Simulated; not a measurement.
# Se2ErRb, PBE: a self-consistent calculation at fixed positions

Program: an electronic-structure code (development build), plane waves with its own PAW datasets. The cell matches entry 4318777 of the Crystallography Open Database, at 0.995 times its volume per atom.

## Input

Lengths are in Å, energies in eV and positions fractional. Keys for the starting density, mixing and convergence are left out.

```yaml
crystal:
  lattice:
    - [4.146852, 0.0, 0.0]
    - [-2.073426, 3.591283, 0.0]
    - [0.0, -2.394185, 7.844959]
  atoms:
    - { symbol: Se, position: [0.2322, 0.4644, 0.6966] }
    - { symbol: Se, position: [0.7678, 0.5356, 0.3034] }
    - { symbol: Er, position: [0.5, 0.0, 0.5] }
    - { symbol: Rb, position: [0.0, 0.0, 0.0] }
kpoints:
  mp_grid: { grid: [5, 5, 3], shift: [0.0, 0.5, 0.5] }
magnetization:
  spin_polarized: false
scf:
  occupations: { method: fermi_dirac }
  lower_state_search: "off"
hamiltonian:
  pseudopotentials: { kind: paw }
  xc: pbe
basis:
  ecutwfc: 420
```

## Result

- Free energy: -26297.7536 eV per cell, -6574.4384 eV per atom (its zero depends on the PAW datasets)
- Energy extrapolated to zero smearing: -26297.4662 eV per cell
- Valence electrons: 63
- k-points at the start of the run: 24
- Spin: not polarised

Electrons near each atom are the smooth valence density's integral over a sphere (radii in Å: Se 1.40, Er 1.40, Rb 1.40). The spheres may overlap, only waves up to 11 Å⁻¹ are summed, and the values aren't ionic charges.

| Atom | Electrons |
|---|---|
| Se 1 | 15.10 |
| Se 2 | 15.10 |
| Er 3 | 19.96 |
| Rb 4 | 7.49 |

Long-wave Fourier components of the smooth valence density, as its integral over the cell times exp(-iG·r), in electrons:

| h k l | d, Å | Re | Im |
|---|---|---|---|
| 0 0 1 | 7.845 | -22.5 | 0.00 |
| 0 0 2 | 3.922 | 2.29 | 0.00 |
| 0 1 -1 | 3.550 | -8.19 | 0.00 |
| 1 0 0 | 3.550 | -8.19 | 0.00 |
| 1 -1 0 | 3.550 | -8.19 | 0.00 |
| 0 1 0 | 3.435 | -2.58 | 0.00 |
| 1 0 -1 | 3.435 | -2.58 | 0.00 |
| 1 -1 1 | 3.435 | -2.58 | 0.00 |
| 0 1 -2 | 3.065 | 39.0 | 0.00 |
| 1 0 1 | 3.065 | 39.0 | 0.00 |
| 1 -1 -1 | 3.065 | 39.0 | 0.00 |
| 0 1 1 | 2.855 | 1.06 | 0.00 |
| 1 0 -2 | 2.855 | 1.06 | 0.00 |
| 1 -1 2 | 2.855 | 1.06 | 0.00 |

This state isn't known to be the ground state.
